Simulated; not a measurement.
# U2N2Te2, HSE06: a self-consistent calculation at fixed positions

Program: an electronic-structure code (development build), plane waves with its own PAW datasets. The cell matches entry 1523187 of the Crystallography Open Database, at 1.010 times its volume per atom.

## Input

Lengths are in Å, energies in eV and positions fractional. Keys for the starting density, mixing and convergence are left out.

```yaml
crystal:
  lattice:
    - [3.93008865, 0.0, 0.0]
    - [0.0, 3.93008865, 0.0]
    - [0.0, 0.0, 7.52042851]
  atoms:
    - { symbol: U, position: [0.5, 0.0, 0.155], spin: 2.0 }
    - { symbol: U, position: [0.0, 0.5, 0.845], spin: 2.0 }
    - { symbol: "N", position: [0.0, 0.0, 0.0] }
    - { symbol: "N", position: [0.5, 0.5, 0.0] }
    - { symbol: Te, position: [0.5, 0.0, 0.631] }
    - { symbol: Te, position: [0.0, 0.5, 0.369] }
kpoints:
  mp_grid: { grid: [5, 5, 3], shift: [0, 0, 0] }
magnetization:
  spin_polarized: true
scf:
  occupations: { method: fermi_dirac }
hamiltonian:
  pseudopotentials: { kind: paw }
  xc: hse06
basis:
  ecutwfc: 420
```

## Result

- Free energy: -42924.3897 eV per cell, -7154.0650 eV per atom (its zero depends on the PAW datasets)
- Energy extrapolated to zero smearing: -42924.3756 eV per cell
- Valence electrons: 70
- k-points at the start of the run: 12
- Spin: collinear
- Total spin moment of the cell: about 2.1 μB

Electrons near each atom are the smooth valence density's integral over a sphere (radii in Å: U 1.40, N 1.02, Te 1.40). The spheres may overlap, only waves up to 11 Å⁻¹ are summed, and the values aren't ionic charges. The spin moments are the program's own, from other spheres that don't overlap.

| Atom | Electrons | Spin moment, μB |
|---|---|---|
| U 1 | 10.93 | 1.04 |
| U 2 | 10.93 | 1.04 |
| N 3 | 5.03 | -0.10 |
| N 4 | 5.03 | -0.10 |
| Te 5 | 14.20 | -0.11 |
| Te 6 | 14.20 | -0.11 |

Long-wave Fourier components of the smooth valence density, as the integral over the cell of the density times exp(-iG·r), in electrons:

| h k l | d, Å | Re | Im |
|---|---|---|---|
| 0 0 1 | 7.520 | 2.97 | 0.00 |
| 0 0 2 | 3.760 | 0.82 | 0.00 |
| 0 1 1 | 3.483 | 0.00 | 4.53 |
| 0 1 -1 | 3.483 | 0.00 | -4.53 |
| 1 0 1 | 3.483 | 0.00 | -4.49 |
| 1 0 -1 | 3.483 | 0.00 | 4.49 |
| 1 1 0 | 2.779 | -20.2 | 0.00 |
| 1 -1 0 | 2.779 | -20.2 | 0.00 |
| 0 1 2 | 2.717 | 0.00 | -25.4 |
| 0 1 -2 | 2.717 | 0.00 | 25.4 |
| 1 0 2 | 2.717 | 0.00 | 25.4 |
| 1 0 -2 | 2.717 | 0.00 | -25.4 |
| 1 1 1 | 2.607 | 12.7 | 0.00 |
| 1 1 -1 | 2.607 | 12.7 | 0.00 |

This state isn't known to be the ground state. An open f shell has many self-consistent states, and a run often ends in a higher one.
